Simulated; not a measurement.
# LaS2, PBE: a self-consistent calculation at fixed positions

Program: an electronic-structure code (development build), plane waves with its own PAW datasets. The cell is a known structure type with other elements put in, then strained and with its atoms displaced. It was generated, and needn't be a real material.

## Input

Lengths are in Å, energies in eV and positions fractional. Keys for the starting density, mixing and convergence are left out.

```yaml
crystal:
  lattice:
    - [3.677897, -0.006579, 0.001734]
    - [-1.844646, 3.156286, -0.024699]
    - [0.003033, -0.048138, 6.421718]
  atoms:
    - { symbol: La, position: [0.994485, 0.02685, 0.015132] }
    - { symbol: S, position: [0.277902, 0.670067, 0.246456] }
    - { symbol: S, position: [0.651124, 0.34984, 0.779047] }
kpoints:
  mp_grid: { grid: [6, 6, 3], shift: [0.5, 0.0, 0.0] }
magnetization:
  spin_polarized: false
scf:
  occupations: { method: fermi_dirac }
  lower_state_search: "off"
hamiltonian:
  pseudopotentials: { kind: paw }
  xc: pbe
basis:
  ecutwfc: 420
```

## Result

- Free energy: -8055.8954 eV per cell, -2685.2985 eV per atom (its zero depends on the PAW datasets)
- Energy extrapolated to zero smearing: -8055.8177 eV per cell
- Valence electrons: 23
- k-points at the start of the run: 54
- Spin: not polarised

Electrons near each atom are the smooth valence density's integral over a sphere (radii in Å: La 1.40, S 1.32). The spheres may overlap, only waves up to 11 Å⁻¹ are summed, and the values aren't ionic charges.

| Atom | Electrons |
|---|---|
| La 1 | 8.68 |
| S 2 | 5.46 |
| S 3 | 5.42 |

Long-wave Fourier components of the smooth valence density, as its integral over the cell times exp(-iG·r), in electrons:

| h k l | d, Å | Re | Im |
|---|---|---|---|
| 0 0 1 | 6.421 | 9.52 | -0.89 |
| 0 0 2 | 3.211 | -1.14 | 0.04 |
| 1 -1 0 | 3.182 | 1.17 | -0.04 |
| 1 0 0 | 3.172 | 2.27 | -0.36 |
| 0 1 0 | 3.153 | 1.23 | -0.55 |
| 1 -1 1 | 2.861 | 7.25 | 1.14 |
| 1 0 -1 | 2.852 | 7.70 | 1.74 |
| 0 1 -1 | 2.847 | -0.64 | -0.36 |
| 1 -1 -1 | 2.842 | -0.44 | -0.44 |
| 1 0 1 | 2.836 | -0.88 | -0.90 |
| 0 1 1 | 2.813 | 7.10 | -1.46 |
| 1 -1 2 | 2.269 | 4.40 | 0.32 |
| 0 1 -2 | 2.267 | 2.94 | 0.11 |
| 1 0 -2 | 2.264 | 3.77 | 1.19 |

This state isn't known to be the ground state.
